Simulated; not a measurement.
# Br2F11Ba2Cs, r2SCAN: a self-consistent calculation at fixed positions

Program: an electronic-structure code (development build), plane waves with its own PAW datasets. The cell is a known structure type with other elements put in, at an estimated volume. It was generated, and needn't be a real material.

## Input

Lengths are in Å, energies in eV and positions fractional. Keys for the starting density, mixing and convergence are left out.

```yaml
crystal:
  lattice:
    - [0.0, 6.281633, 0.0]
    - [6.281633, 0.0, 0.0]
    - [3.140816, 3.140816, -7.831268]
  atoms:
    - { symbol: Br, position: [0.6258, 0.6258, 0.7484] }
    - { symbol: Br, position: [0.3742, 0.3742, 0.2516] }
    - { symbol: F, position: [0.5865, 0.5865, 0.269] }
    - { symbol: F, position: [0.5865, 0.1445, 0.269] }
    - { symbol: F, position: [0.1445, 0.1445, 0.269] }
    - { symbol: F, position: [0.1445, 0.5865, 0.269] }
    - { symbol: F, position: [0.4135, 0.8555, 0.731] }
    - { symbol: F, position: [0.4135, 0.4135, 0.731] }
    - { symbol: F, position: [0.8555, 0.4135, 0.731] }
    - { symbol: F, position: [0.8555, 0.8555, 0.731] }
    - { symbol: F, position: [0.2485, 0.2485, 0.503] }
    - { symbol: F, position: [0.7515, 0.7515, 0.497] }
    - { symbol: F, position: [0.5, 0.5, 0.0] }
    - { symbol: Ba, position: [0.75, 0.25, 0.5] }
    - { symbol: Ba, position: [0.25, 0.75, 0.5] }
    - { symbol: Cs, position: [0.0, 0.0, 0.0] }
kpoints:
  mp_grid: { grid: [3, 3, 3], shift: [0.0, 0.0, 0.0] }
magnetization:
  spin_polarized: false
scf:
  occupations: { method: fermi_dirac }
  lower_state_search: "off"
hamiltonian:
  pseudopotentials: { kind: paw }
  xc: r2scan
basis:
  ecutwfc: 500
```

## Result

- Free energy: -32105.6020 eV per cell, -2006.6001 eV per atom (its zero depends on the PAW datasets)
- Energy extrapolated to zero smearing: -32105.4304 eV per cell
- Valence electrons: 120
- k-points at the start of the run: 6
- Spin: not polarised

Electrons near each atom are the smooth valence density's integral over a sphere (radii in Å: Br 1.40, F 0.96, Ba 1.40, Cs 1.40). The spheres may overlap, only waves up to 11 Å⁻¹ are summed, and the values aren't ionic charges.

| Atom | Electrons |
|---|---|
| Br 1 | 6.77 |
| Br 2 | 6.77 |
| F 3 | 6.71 |
| F 4 | 6.71 |
| F 5 | 6.71 |
| F 6 | 6.71 |
| F 7 | 6.71 |
| F 8 | 6.71 |
| F 9 | 6.71 |
| F 10 | 6.71 |
| F 11 | 6.74 |
| F 12 | 6.74 |
| F 13 | 6.72 |
| Ba 14 | 7.27 |
| Ba 15 | 7.27 |
| Cs 16 | 6.67 |

Long-wave Fourier components of the smooth valence density, as its integral over the cell times exp(-iG·r), in electrons:

| h k l | d, Å | Re | Im |
|---|---|---|---|
| 0 0 1 | 7.831 | -22.3 | 0.00 |
| 0 1 1 | 5.830 | -13.7 | 0.00 |
| 1 0 1 | 5.830 | -13.7 | 0.00 |
| 0 1 0 | 5.830 | -13.7 | 0.00 |
| 1 0 0 | 5.830 | -13.7 | 0.00 |
| 1 1 1 | 4.442 | 23.2 | 0.00 |
| 1 -1 0 | 4.442 | 23.2 | 0.00 |
| 0 1 2 | 4.015 | 11.0 | 0.00 |
| 0 1 -1 | 4.015 | 11.0 | 0.00 |
| 1 0 2 | 4.015 | 11.0 | 0.00 |
| 1 0 -1 | 4.015 | 11.0 | 0.00 |
| 0 0 2 | 3.916 | -22.2 | 0.00 |
| 1 1 0 | 3.864 | 7.88 | 0.00 |
| 1 1 2 | 3.864 | 7.88 | 0.00 |

This state isn't known to be the ground state.
